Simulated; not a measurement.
# K2Se8Pr2Si2, a composed functional: a self-consistent calculation at fixed positions

Program: an electronic-structure code (development build), plane waves with its own PAW datasets. The cell is a slab in vacuum. It was generated, and needn't be a real material.

## Input

Lengths are in Å, energies in eV and positions fractional. Keys for the starting density, mixing and convergence are left out.

```yaml
crystal:
  lattice:
    - [7.010587, 0.0, 0.0]
    - [-0.224757, 7.001336, 0.0]
    - [0.0, 0.0, 24.8917342]
  atoms:
    - { symbol: K, position: [0.511444, 0.24679, 0.51775353] }
    - { symbol: K, position: [0.975605, 0.748896, 0.56922205] }
    - { symbol: Se, position: [0.64729, 0.025095, 0.64535226] }
    - { symbol: Se, position: [0.831041, 0.513022, 0.44843616] }
    - { symbol: Se, position: [0.879573, 0.04232, 0.44608895] }
    - { symbol: Se, position: [0.634674, 0.548089, 0.63122555] }
    - { symbol: Pr, position: [0.730925, 0.230659, 0.34147882] }
    - { symbol: Pr, position: [0.143757, 0.773863, 0.37125893] }
    - { symbol: Si, position: [0.829348, 0.271249, 0.65852118] }
    - { symbol: Si, position: [0.644745, 0.743233, 0.42928331] }
    - { symbol: Se, position: [0.125345, 0.292675, 0.59890225] }
    - { symbol: Se, position: [0.414265, 0.736201, 0.4975529] }
    - { symbol: Se, position: [0.311282, 0.241833, 0.38160021] }
    - { symbol: Se, position: [0.58329, 0.70728, 0.34962542] }
kpoints:
  mp_grid: { grid: [3, 3, 1], shift: [0.5, 0.5, 0.0] }
magnetization:
  spin_polarized: false
scf:
  occupations: { method: fermi_dirac }
  lower_state_search: "off"
hamiltonian:
  pseudopotentials: { kind: paw }
  xc:
    exchange: { pbe: { weight: 1.0, kappa: 1.184, mu: 0.1044 } }
    correlation: pbe
efield:
  axis: 3
  dipole_correction: true
basis:
  ecutwfc: 420
```

## Result

- Free energy: -61137.3617 eV per cell, -4366.9544 eV per atom (its zero depends on the PAW datasets)
- Energy extrapolated to zero smearing: -61136.6432 eV per cell
- Valence electrons: 180
- k-points at the start of the run: 5
- Spin: not polarised

Electrons near each atom are the smooth valence density's integral over a sphere (radii in Å: K 1.40, Se 1.40, Pr 1.40, Si 1.40). The spheres may overlap, only waves up to 11 Å⁻¹ are summed, and the values aren't ionic charges.

| Atom | Electrons |
|---|---|
| K 1 | 7.80 |
| K 2 | 7.80 |
| Se 3 | 14.99 |
| Se 4 | 15.11 |
| Se 5 | 14.86 |
| Se 6 | 14.76 |
| Pr 7 | 10.33 |
| Pr 8 | 10.26 |
| Si 9 | 3.22 |
| Si 10 | 3.93 |
| Se 11 | 14.77 |
| Se 12 | 14.91 |
| Se 13 | 14.80 |
| Se 14 | 15.23 |

Long-wave Fourier components of the smooth valence density, as its integral over the cell times exp(-iG·r), in electrons:

| h k l | d, Å | Re | Im |
|---|---|---|---|
| 0 0 1 | 24.892 | -139 | -14.2 |
| 0 0 2 | 12.446 | 45.8 | 19.1 |
| 0 0 3 | 8.297 | 34.7 | -14.6 |
| 1 0 0 | 7.007 | -16.8 | 30.4 |
| 0 1 0 | 7.001 | -5.92 | -0.79 |
| 1 0 1 | 6.745 | 2.41 | -18.6 |
| 1 0 -1 | 6.745 | 15.1 | -20.8 |
| 0 1 1 | 6.740 | 13.6 | -2.46 |
| 0 1 -1 | 6.740 | -2.01 | -0.41 |
| 0 0 4 | 6.223 | -57.2 | 9.16 |
| 1 0 2 | 6.106 | 12.8 | -2.04 |
| 1 0 -2 | 6.106 | 1.92 | -1.78 |
| 0 1 2 | 6.102 | -15.0 | 10.2 |
| 0 1 -2 | 6.102 | 5.36 | 2.89 |

This state isn't known to be the ground state.
